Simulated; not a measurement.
# Se4SnCdCu2, a composed functional: a self-consistent calculation at fixed positions

Program: an electronic-structure code (development build), plane waves with its own PAW datasets. The cell is strained, with displaced atoms. It was generated, and needn't be a real material.

## Input

Lengths are in Å, energies in eV and positions fractional. Keys for the starting density, mixing and convergence are left out.

```yaml
crystal:
  lattice:
    - [-0.026375, 5.647965, 0.093554]
    - [5.575258, -0.026375, 0.017493]
    - [2.757343, 2.719353, -5.512181]
  atoms:
    - { symbol: Se, position: [0.388659, 0.391922, 0.743774] }
    - { symbol: Se, position: [0.628446, 0.129378, 0.272519] }
    - { symbol: Se, position: [0.885234, 0.852105, 0.73863] }
    - { symbol: Se, position: [0.104187, 0.618724, 0.267842] }
    - { symbol: Sn, position: [0.508851, 0.531036, 0.992164] }
    - { symbol: Cd, position: [0.046431, 0.02076, 0.008587] }
    - { symbol: Cu, position: [0.738421, 0.257444, 0.485797] }
    - { symbol: Cu, position: [0.240034, 0.738356, 0.523044] }
kpoints:
  mp_grid: { grid: [4, 4, 3], shift: [0.0, 0.5, 0.0] }
magnetization:
  spin_polarized: false
scf:
  occupations: { method: cold, width: 0.0154 }
  lower_state_search: "off"
hamiltonian:
  pseudopotentials: { kind: paw }
  xc:
    exchange: { pbe: { weight: 1.0, kappa: 1.187, mu: 0.1723 } }
    correlation: pbesol
basis:
  ecutwfc: 420
```

## Result

- Free energy: -49264.5192 eV per cell, -6158.0649 eV per atom (its zero depends on the PAW datasets)
- Energy extrapolated to zero smearing: -49264.5192 eV per cell
- Valence electrons: 136
- k-points at the start of the run: 24
- Spin: not polarised

Electrons near each atom are the smooth valence density's integral over a sphere (radii in Å: Se 1.40, Sn 1.40, Cd 1.40, Cu 1.40). The spheres may overlap, only waves up to 11 Å⁻¹ are summed, and the values aren't ionic charges.

| Atom | Electrons |
|---|---|
| Se 1 | 15.41 |
| Se 2 | 15.34 |
| Se 3 | 15.35 |
| Se 4 | 15.30 |
| Sn 5 | 12.56 |
| Cd 6 | 19.07 |
| Cu 7 | 18.88 |
| Cu 8 | 18.77 |

Long-wave Fourier components of the smooth valence density, as its integral over the cell times exp(-iG·r), in electrons:

| h k l | d, Å | Re | Im |
|---|---|---|---|
| 0 0 1 | 5.565 | -10.7 | 0.75 |
| 1 0 0 | 5.103 | 6.28 | -2.48 |
| 0 1 0 | 4.998 | 0.85 | 1.63 |
| 0 1 1 | 4.972 | 0.45 | -3.37 |
| 1 0 1 | 4.969 | 10.2 | -7.85 |
| 1 -1 0 | 3.986 | -7.30 | -6.50 |
| 1 1 1 | 3.948 | -8.71 | -12.5 |
| 1 -1 -1 | 3.270 | 53.5 | -43.5 |
| 1 1 0 | 3.263 | 51.3 | 40.0 |
| 1 -1 1 | 3.212 | 54.3 | 44.7 |
| 1 1 2 | 3.179 | 46.7 | -51.8 |
| 1 0 -1 | 3.149 | 0.65 | -2.00 |
| 0 1 -1 | 3.098 | 13.0 | 2.58 |
| 0 1 2 | 3.080 | 14.2 | -4.06 |

This state isn't known to be the ground state.
